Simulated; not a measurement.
# K2Cl2O8, PBE: a self-consistent calculation at fixed positions

Program: an electronic-structure code (development build), plane waves with its own PAW datasets. The cell is strained, with displaced atoms. It was generated, and needn't be a real material.

## Input

Lengths are in Å, energies in eV and positions fractional. Keys for the starting density, mixing and convergence are left out.

```yaml
crystal:
  lattice:
    - [-3.64503, 7.366538, 3.707268]
    - [3.699418, 0.028798, 3.704061]
    - [3.710307, 3.706953, 0.017909]
  atoms:
    - { symbol: K, position: [0.247488, 0.752117, 0.513781] }
    - { symbol: K, position: [0.74279, 0.236869, 0.508107] }
    - { symbol: Cl, position: [0.004989, 0.002546, 0.992675] }
    - { symbol: Cl, position: [0.503004, 0.483265, 2.7e-05] }
    - { symbol: O, position: [0.075882, 0.187177, 0.139478] }
    - { symbol: O, position: [0.581515, 0.68262, 0.094659] }
    - { symbol: O, position: [0.323865, 0.438606, 0.127063] }
    - { symbol: O, position: [0.802881, 0.913387, 0.146462] }
    - { symbol: O, position: [0.070103, 0.171554, 0.640796] }
    - { symbol: O, position: [0.563795, 0.66911, 0.62499] }
    - { symbol: O, position: [0.075085, 0.670784, 0.136939] }
    - { symbol: O, position: [0.545876, 0.200064, 0.098828] }
kpoints:
  mp_grid: { grid: [2, 4, 4], shift: [0.5, 0.5, 0.5] }
magnetization:
  spin_polarized: false
scf:
  occupations: { method: fermi_dirac }
  lower_state_search: "off"
hamiltonian:
  pseudopotentials: { kind: paw }
  xc: pbe
basis:
  ecutwfc: 420
```

## Result

- Free energy: -9757.5727 eV per cell, -813.1311 eV per atom (its zero depends on the PAW datasets)
- Energy extrapolated to zero smearing: -9757.5727 eV per cell
- Valence electrons: 80
- k-points at the start of the run: 16
- Spin: not polarised

Electrons near each atom are the smooth valence density's integral over a sphere (radii in Å: K 1.40, Cl 1.28, O 0.95). The spheres may overlap, only waves up to 11 Å⁻¹ are summed, and the values aren't ionic charges.

| Atom | Electrons |
|---|---|
| K 1 | 7.80 |
| K 2 | 7.80 |
| Cl 3 | 7.88 |
| Cl 4 | 9.55 |
| O 5 | 5.50 |
| O 6 | 5.67 |
| O 7 | 5.79 |
| O 8 | 5.50 |
| O 9 | 5.77 |
| O 10 | 5.69 |
| O 11 | 5.53 |
| O 12 | 6.02 |

Long-wave Fourier components of the smooth valence density, as its integral over the cell times exp(-iG·r), in electrons:

| h k l | d, Å | Re | Im |
|---|---|---|---|
| 1 0 0 | 8.499 | -1.35 | -0.79 |
| 0 1 1 | 4.472 | -1.48 | 0.05 |
| 1 0 1 | 4.453 | -2.05 | -1.13 |
| 0 1 0 | 4.451 | -0.86 | -0.09 |
| 1 1 1 | 4.291 | 9.73 | 16.0 |
| 0 0 1 | 4.264 | 11.1 | -13.0 |
| 2 0 0 | 4.249 | 8.84 | -17.3 |
| 1 -1 0 | 4.247 | 13.1 | 11.7 |
| 1 1 0 | 3.696 | 18.8 | 0.86 |
| 1 -1 -1 | 3.691 | 20.1 | -0.19 |
| 2 0 1 | 3.688 | 20.8 | 0.11 |
| 2 1 1 | 3.404 | 0.69 | -2.43 |
| 1 0 -1 | 3.385 | -1.38 | 0.69 |
| 2 -1 0 | 3.369 | -1.78 | 2.63 |

This state isn't known to be the ground state.
